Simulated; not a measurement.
# CeIn2Si2, PBE: a self-consistent calculation at fixed positions

Program: an electronic-structure code (development build), plane waves with its own PAW datasets. The cell is a known structure type with other elements put in, at an estimated volume. It was generated, and needn't be a real material.

## Input

Lengths are in Å, energies in eV and positions fractional. Keys for the starting density, mixing and convergence are left out.

```yaml
crystal:
  lattice:
    - [0.0, 4.39477, 0.0]
    - [4.39477, 0.0, 0.0]
    - [2.197385, 2.197385, -5.321624]
  atoms:
    - { symbol: Ce, position: [0.0, 0.0, 0.0] }
    - { symbol: In, position: [0.75, 0.25, 0.5] }
    - { symbol: In, position: [0.25, 0.75, 0.5] }
    - { symbol: Si, position: [0.37939, 0.37939, 0.24122] }
    - { symbol: Si, position: [0.62061, 0.62061, 0.75878] }
kpoints:
  mp_grid: { grid: [5, 5, 4], shift: [0.5, 0.5, 0.0] }
magnetization:
  spin_polarized: false
scf:
  occupations: { method: gaussian, width: 0.0386 }
  lower_state_search: "off"
hamiltonian:
  pseudopotentials: { kind: paw }
  xc: pbe
basis:
  ecutwfc: 420
```

## Result

- Free energy: -19042.2400 eV per cell, -3808.4480 eV per atom (its zero depends on the PAW datasets)
- Energy extrapolated to zero smearing: -19042.2361 eV per cell
- Valence electrons: 46
- k-points at the start of the run: 33
- Spin: not polarised

Electrons near each atom are the smooth valence density's integral over a sphere (radii in Å: Ce 1.40, In 1.40, Si 1.40). The spheres may overlap, only waves up to 11 Å⁻¹ are summed, and the values aren't ionic charges.

| Atom | Electrons |
|---|---|
| Ce 1 | 9.32 |
| In 2 | 11.79 |
| In 3 | 11.79 |
| Si 4 | 3.48 |
| Si 5 | 3.48 |

Long-wave Fourier components of the smooth valence density, as its integral over the cell times exp(-iG·r), in electrons:

| h k l | d, Å | Re | Im |
|---|---|---|---|
| 0 0 1 | 5.322 | -12.4 | 0.00 |
| 0 1 0 | 4.062 | 3.88 | 0.00 |
| 0 1 1 | 4.062 | 3.88 | 0.00 |
| 1 0 0 | 4.062 | 3.88 | 0.00 |
| 1 0 1 | 4.062 | 3.88 | 0.00 |
| 1 1 1 | 3.108 | -8.40 | 0.00 |
| 1 -1 0 | 3.108 | -8.40 | 0.00 |
| 0 1 2 | 2.760 | 4.99 | 0.00 |
| 0 1 -1 | 2.760 | 4.99 | 0.00 |
| 1 0 2 | 2.760 | 4.99 | 0.00 |
| 1 0 -1 | 2.760 | 4.99 | 0.00 |
| 1 1 0 | 2.683 | 17.3 | 0.00 |
| 1 1 2 | 2.683 | 17.3 | 0.00 |
| 1 -1 1 | 2.683 | 17.3 | 0.00 |

This state isn't known to be the ground state.
